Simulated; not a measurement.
# Au2Br6Cs2, r2SCAN with spin-orbit coupling: a self-consistent calculation at fixed positions

Program: an electronic-structure code (development build), plane waves with its own PAW datasets. The cell matches entry 2206091 of the Crystallography Open Database, at 1.030 times its volume per atom.

## Input

Lengths are in Å, energies in eV and positions fractional. Keys for the starting density, mixing and convergence are left out.

```yaml
crystal:
  lattice:
    - [0.0, 7.835339, 0.0]
    - [7.835339, 0.0, 0.0]
    - [3.917669, 3.917669, -5.70943]
  atoms:
    - { symbol: Au, position: [0.0, 0.0, 0.0] }
    - { symbol: Au, position: [0.5, 0.5, 0.0] }
    - { symbol: Br, position: [0.222, 0.222, 0.0] }
    - { symbol: Br, position: [0.222, 0.778, 0.0] }
    - { symbol: Br, position: [0.778, 0.778, 0.0] }
    - { symbol: Br, position: [0.778, 0.222, 0.0] }
    - { symbol: Br, position: [0.7122, 0.7122, 0.5756] }
    - { symbol: Br, position: [0.2878, 0.2878, 0.4244] }
    - { symbol: Cs, position: [0.75, 0.25, 0.5] }
    - { symbol: Cs, position: [0.25, 0.75, 0.5] }
kpoints:
  mp_grid: { grid: [3, 3, 3], shift: [0.0, 0.0, 0.5] }
magnetization:
  noncollinear: true
  spin_orbit: true
scf:
  occupations: { method: gaussian, width: 0.036 }
hamiltonian:
  pseudopotentials: { kind: paw_fr }
  xc: r2scan
basis:
  ecutwfc: 500
```

## Result

- Free energy: -54370.2106 eV per cell, -5437.0211 eV per atom (its zero depends on the PAW datasets)
- Energy extrapolated to zero smearing: -54370.2106 eV per cell
- Valence electrons: 98
- k-points at the start of the run: 6
- Spin: spinor wavefunctions, with every site's spin moment under 0.01 μB

Electrons near each atom are the smooth valence density's integral over a sphere (radii in Å: Au 1.40, Br 1.40, Cs 1.40). The spheres may overlap, only waves up to 11 Å⁻¹ are summed, and the values aren't ionic charges.

| Atom | Electrons |
|---|---|
| Au 1 | 17.91 |
| Au 2 | 17.82 |
| Br 3 | 6.11 |
| Br 4 | 6.11 |
| Br 5 | 6.11 |
| Br 6 | 6.11 |
| Br 7 | 6.15 |
| Br 8 | 6.15 |
| Cs 9 | 6.67 |
| Cs 10 | 6.67 |

Long-wave Fourier components of the smooth valence density, as its integral over the cell times exp(-iG·r), in electrons:

| h k l | d, Å | Re | Im |
|---|---|---|---|
| 0 1 0 | 6.461 | 1.25 | 0.00 |
| 1 0 0 | 6.461 | 1.25 | 0.00 |
| 0 1 1 | 6.461 | 1.25 | 0.00 |
| 1 0 1 | 6.461 | 1.25 | 0.00 |
| 0 0 1 | 5.709 | 32.3 | 0.00 |
| 1 1 1 | 5.540 | 31.5 | 0.00 |
| 1 -1 0 | 5.540 | 31.5 | 0.00 |
| 1 -1 -1 | 3.976 | 30.3 | 0.00 |
| 1 1 0 | 3.976 | 30.3 | 0.00 |
| 1 1 2 | 3.976 | 30.3 | 0.00 |
| 1 -1 1 | 3.976 | 30.3 | 0.00 |
| 0 2 1 | 3.918 | 29.7 | 0.00 |
| 2 0 1 | 3.918 | 29.7 | 0.00 |
| 0 1 -1 | 3.424 | 7.06 | 0.00 |

This state isn't known to be the ground state.
